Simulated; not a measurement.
# Cu2Sc2O4, r2SCAN: a self-consistent calculation at fixed positions

Program: an electronic-structure code (development build), plane waves with its own PAW datasets. The cell matches entry 4000156 of the Crystallography Open Database, at 1.014 times its volume per atom.

## Input

Lengths are in Å, energies in eV and positions fractional. Keys for the starting density, mixing and convergence are left out.

```yaml
crystal:
  lattice:
    - [3.229688, 0.0, 0.0]
    - [-1.614844, 2.796996, 0.0]
    - [0.0, 0.0, 11.439139]
  atoms:
    - { symbol: Cu, position: [0.3333, 0.6667, 0.25] }
    - { symbol: Cu, position: [0.6666, 0.3333, 0.75] }
    - { symbol: Sc, position: [0.0, 0.0, 0.5] }
    - { symbol: Sc, position: [0.0, 0.0, 0.0] }
    - { symbol: O, position: [0.3333, 0.6667, 0.08928] }
    - { symbol: O, position: [0.6666, 0.3333, 0.58928] }
    - { symbol: O, position: [0.3333, 0.6667, 0.41072] }
    - { symbol: O, position: [0.6667, 0.3334, 0.91072] }
kpoints:
  mp_grid: { grid: [6, 6, 2], shift: [0.0, 0.0, 0.5] }
magnetization:
  spin_polarized: false
scf:
  occupations: { method: fermi_dirac }
  lower_state_search: "off"
hamiltonian:
  pseudopotentials: { kind: paw }
  xc: r2scan
basis:
  ecutwfc: 500
```

## Result

- Free energy: -19828.3477 eV per cell, -2478.5435 eV per atom (its zero depends on the PAW datasets)
- Energy extrapolated to zero smearing: -19828.3477 eV per cell
- Valence electrons: 84
- k-points at the start of the run: 36
- Spin: not polarised

Electrons near each atom are the smooth valence density's integral over a sphere (radii in Å: Cu 1.40, Sc 1.40, O 0.95). The spheres may overlap, only waves up to 11 Å⁻¹ are summed, and the values aren't ionic charges.

| Atom | Electrons |
|---|---|
| Cu 1 | 18.98 |
| Cu 2 | 18.98 |
| Sc 3 | 9.89 |
| Sc 4 | 9.89 |
| O 5 | 5.80 |
| O 6 | 5.80 |
| O 7 | 5.80 |
| O 8 | 5.80 |

Long-wave Fourier components of the smooth valence density, as its integral over the cell times exp(-iG·r), in electrons:

| h k l | d, Å | Re | Im |
|---|---|---|---|
| 0 0 2 | 5.720 | -7.08 | 0.00 |
| 0 0 4 | 2.860 | 29.8 | 0.00 |
| 0 1 0 | 2.797 | -11.0 | 0.00 |
| 1 0 0 | 2.797 | -11.0 | -0.01 |
| 1 -1 0 | 2.797 | -11.0 | -0.01 |
| 0 1 1 | 2.717 | 31.8 | 0.00 |
| 0 1 -1 | 2.717 | -31.8 | 0.00 |
| 1 0 1 | 2.717 | -31.8 | -0.01 |
| 1 0 -1 | 2.717 | 31.8 | 0.01 |
| 1 -1 1 | 2.717 | 31.8 | 0.01 |
| 1 -1 -1 | 2.717 | -31.8 | -0.01 |
| 0 1 2 | 2.513 | 20.5 | 0.00 |
| 0 1 -2 | 2.513 | 20.5 | 0.00 |
| 1 0 2 | 2.513 | 20.5 | 0.01 |

This state isn't known to be the ground state.
